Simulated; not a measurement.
# Sn12, a composed functional: a self-consistent calculation at fixed positions

Program: an electronic-structure code (development build), plane waves with its own PAW datasets. The cell is a known structure type with other elements put in, then strained and with its atoms displaced. It was generated, and needn't be a real material.

## Input

Lengths are in Å, energies in eV and positions fractional. Keys for the starting density, mixing and convergence are left out.

```yaml
crystal:
  lattice:
    - [7.044206, 0.027072, 0.01869]
    - [0.027072, 6.881225, -0.287597]
    - [0.021999, -0.33852, 7.999937]
  atoms:
    - { symbol: Sn, position: [0.078314, 0.132597, 0.039258] }
    - { symbol: Sn, position: [0.428269, 0.663153, 0.742266] }
    - { symbol: Sn, position: [0.952433, 0.910861, 0.515299] }
    - { symbol: Sn, position: [0.571335, 0.414815, 0.251852] }
    - { symbol: Sn, position: [0.190899, 0.391859, 0.259926] }
    - { symbol: Sn, position: [0.122848, 0.665303, 0.038043] }
    - { symbol: Sn, position: [0.844127, 0.62881, 0.755874] }
    - { symbol: Sn, position: [0.885623, 0.347007, 0.518966] }
    - { symbol: Sn, position: [0.666092, 0.083327, 0.986317] }
    - { symbol: Sn, position: [0.644026, 0.793981, 0.262357] }
    - { symbol: Sn, position: [0.31748, 0.847965, 0.520593] }
    - { symbol: Sn, position: [0.387813, 0.167254, 0.75954] }
kpoints:
  mp_grid: { grid: [3, 3, 3], shift: [0.5, 0.5, 0.5] }
magnetization:
  spin_polarized: false
scf:
  occupations: { method: gaussian, width: 0.0159 }
  lower_state_search: "off"
hamiltonian:
  pseudopotentials: { kind: paw }
  xc: { exchange: rpw86, correlation: vwn5 }
basis:
  ecutwfc: 420
```

## Result

- Free energy: -73568.2326 eV per cell, -6130.6860 eV per atom (its zero depends on the PAW datasets)
- Energy extrapolated to zero smearing: -73568.2326 eV per cell
- Valence electrons: 168
- k-points at the start of the run: 14
- Spin: not polarised

Electrons near each atom are the smooth valence density's integral over a sphere (radii in Å: Sn 1.40). The spheres may overlap, only waves up to 11 Å⁻¹ are summed, and the values aren't ionic charges.

| Atom | Electrons |
|---|---|
| Sn 1 | 12.33 |
| Sn 2 | 12.40 |
| Sn 3 | 12.32 |
| Sn 4 | 12.37 |
| Sn 5 | 12.50 |
| Sn 6 | 12.23 |
| Sn 7 | 12.35 |
| Sn 8 | 12.30 |
| Sn 9 | 12.25 |
| Sn 10 | 12.27 |
| Sn 11 | 12.59 |
| Sn 12 | 12.26 |

Long-wave Fourier components of the smooth valence density, as its integral over the cell times exp(-iG·r), in electrons:

| h k l | d, Å | Re | Im |
|---|---|---|---|
| 0 0 1 | 7.979 | -1.85 | -0.65 |
| 1 0 0 | 7.044 | 1.60 | -2.85 |
| 0 1 0 | 6.863 | -2.37 | 8.41 |
| 0 1 -1 | 5.433 | 13.0 | -20.4 |
| 1 0 1 | 5.296 | 0.14 | -6.37 |
| 1 0 -1 | 5.265 | -4.38 | -0.78 |
| 0 1 1 | 4.999 | -7.18 | -2.55 |
| 1 1 0 | 4.936 | -1.49 | -2.96 |
| 1 -1 0 | 4.896 | 0.73 | 3.56 |
| 1 1 -1 | 4.307 | -15.2 | 25.0 |
| 1 -1 1 | 4.297 | 20.1 | -6.82 |
| 1 1 1 | 4.096 | -1.72 | 18.9 |
| 1 -1 -1 | 4.059 | -18.7 | 17.0 |
| 0 0 2 | 3.989 | -2.90 | -10.4 |

This state isn't known to be the ground state.
